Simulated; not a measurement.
# ZrRb2Cl6, PBE: a self-consistent calculation at fixed positions

Program: an electronic-structure code (development build), plane waves with its own PAW datasets. The cell is a known structure type with other elements put in, at an estimated volume. It was generated, and needn't be a real material.

## Input

Lengths are in Å, energies in eV and positions fractional. Keys for the starting density, mixing and convergence are left out.

```yaml
crystal:
  lattice:
    - [0.0, 5.205232, 5.205232]
    - [5.205232, 0.0, 5.205232]
    - [5.205232, 5.205232, 0.0]
  atoms:
    - { symbol: Zr, position: [0.0, 0.0, 0.0] }
    - { symbol: Rb, position: [0.25, 0.25, 0.25] }
    - { symbol: Rb, position: [0.75, 0.75, 0.75] }
    - { symbol: Cl, position: [0.765, 0.235, 0.235] }
    - { symbol: Cl, position: [0.235, 0.765, 0.235] }
    - { symbol: Cl, position: [0.235, 0.765, 0.765] }
    - { symbol: Cl, position: [0.765, 0.235, 0.765] }
    - { symbol: Cl, position: [0.235, 0.235, 0.765] }
    - { symbol: Cl, position: [0.765, 0.765, 0.235] }
kpoints:
  mp_grid: { grid: [3, 3, 3], shift: [0.0, 0.0, 0.0] }
magnetization:
  spin_polarized: false
scf:
  occupations: { method: cold, width: 0.075 }
  lower_state_search: "off"
hamiltonian:
  pseudopotentials: { kind: paw }
  xc: pbe
basis:
  ecutwfc: 420
```

## Result

- Free energy: -17213.3099 eV per cell, -1912.5900 eV per atom (its zero depends on the PAW datasets)
- Energy extrapolated to zero smearing: -17213.3099 eV per cell
- Valence electrons: 72
- k-points at the start of the run: 4
- Spin: not polarised

Electrons near each atom are the smooth valence density's integral over a sphere (radii in Å: Zr 1.40, Rb 1.40, Cl 1.28). The spheres may overlap, only waves up to 11 Å⁻¹ are summed, and the values aren't ionic charges.

| Atom | Electrons |
|---|---|
| Zr 1 | 10.07 |
| Rb 2 | 7.42 |
| Rb 3 | 7.42 |
| Cl 4 | 6.25 |
| Cl 5 | 6.25 |
| Cl 6 | 6.25 |
| Cl 7 | 6.25 |
| Cl 8 | 6.25 |
| Cl 9 | 6.25 |

Long-wave Fourier components of the smooth valence density, as its integral over the cell times exp(-iG·r), in electrons:

| h k l | d, Å | Re | Im |
|---|---|---|---|
| 0 0 1 | 6.011 | 12.9 | 0.00 |
| 0 1 0 | 6.011 | 12.9 | 0.00 |
| 1 0 0 | 6.011 | 12.9 | 0.00 |
| 1 1 1 | 6.011 | 12.9 | 0.00 |
| 0 1 1 | 5.205 | 7.30 | 0.00 |
| 1 0 1 | 5.205 | 7.30 | 0.00 |
| 1 1 0 | 5.205 | 7.30 | 0.00 |
| 0 1 -1 | 3.681 | 8.80 | 0.00 |
| 1 0 -1 | 3.681 | 8.80 | 0.00 |
| 1 1 2 | 3.681 | 8.80 | 0.00 |
| 1 2 1 | 3.681 | 8.80 | 0.00 |
| 1 -1 0 | 3.681 | 8.80 | 0.00 |
| 2 1 1 | 3.681 | 8.80 | 0.00 |
| 0 1 2 | 3.139 | 5.37 | 0.00 |

This state isn't known to be the ground state.
